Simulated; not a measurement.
# TmGa2Si2, r2SCAN: a self-consistent calculation at fixed positions

Program: an electronic-structure code (development build), plane waves with its own PAW datasets. The cell is a known structure type with other elements put in, then strained and with its atoms displaced. It was generated, and needn't be a real material.

## Input

Lengths are in Å, energies in eV and positions fractional. Keys for the starting density, mixing and convergence are left out.

```yaml
crystal:
  lattice:
    - [4.221883, 0.092525, -0.044856]
    - [-2.030813, 3.77467, 0.072581]
    - [-0.071768, 0.092655, 7.022226]
  atoms:
    - { symbol: Tm, position: [0.992532, 0.999685, 0.99879] }
    - { symbol: Ga, position: [0.23044, 0.603801, 0.668161] }
    - { symbol: Ga, position: [0.687454, 0.337569, 0.343999] }
    - { symbol: Si, position: [0.309482, 0.66942, 0.240122] }
    - { symbol: Si, position: [0.640441, 0.339601, 0.724201] }
kpoints:
  mp_grid: { grid: [5, 5, 3], shift: [0.5, 0.0, 0.0] }
magnetization:
  spin_polarized: false
scf:
  occupations: { method: fermi_dirac }
  lower_state_search: standard
hamiltonian:
  pseudopotentials: { kind: paw }
  xc: r2scan
basis:
  ecutwfc: 500
```

## Result

- Free energy: -21781.4215 eV per cell, -4356.2843 eV per atom (its zero depends on the PAW datasets)
- Energy extrapolated to zero smearing: -21781.2556 eV per cell
- Valence electrons: 57
- k-points at the start of the run: 38
- Spin: not polarised

Electrons near each atom are the smooth valence density's integral over a sphere (radii in Å: Tm 1.40, Ga 1.40, Si 1.40). The spheres may overlap, only waves up to 11 Å⁻¹ are summed, and the values aren't ionic charges.

| Atom | Electrons |
|---|---|
| Tm 1 | 20.81 |
| Ga 2 | 12.07 |
| Ga 3 | 11.95 |
| Si 4 | 3.26 |
| Si 5 | 3.37 |

Long-wave Fourier components of the smooth valence density, as its integral over the cell times exp(-iG·r), in electrons:

| h k l | d, Å | Re | Im |
|---|---|---|---|
| 0 0 1 | 7.019 | 8.16 | 0.58 |
| 0 1 0 | 3.817 | 2.46 | -2.39 |
| 1 0 0 | 3.762 | 13.2 | -0.17 |
| 1 -1 0 | 3.626 | 2.87 | -0.50 |
| 0 0 2 | 3.510 | 5.26 | 0.23 |
| 0 1 1 | 3.392 | 14.1 | -0.37 |
| 1 0 -1 | 3.324 | 5.00 | -3.61 |
| 0 1 -1 | 3.316 | 32.6 | 4.39 |
| 1 0 1 | 3.307 | 31.3 | 4.03 |
| 1 -1 -1 | 3.264 | 32.8 | 2.57 |
| 1 -1 1 | 3.181 | 12.5 | 1.32 |
| 0 1 2 | 2.619 | 31.2 | 2.14 |
| 1 0 -2 | 2.574 | 29.6 | 5.56 |
| 1 -1 -2 | 2.562 | 8.59 | -0.57 |

This state isn't known to be the ground state.
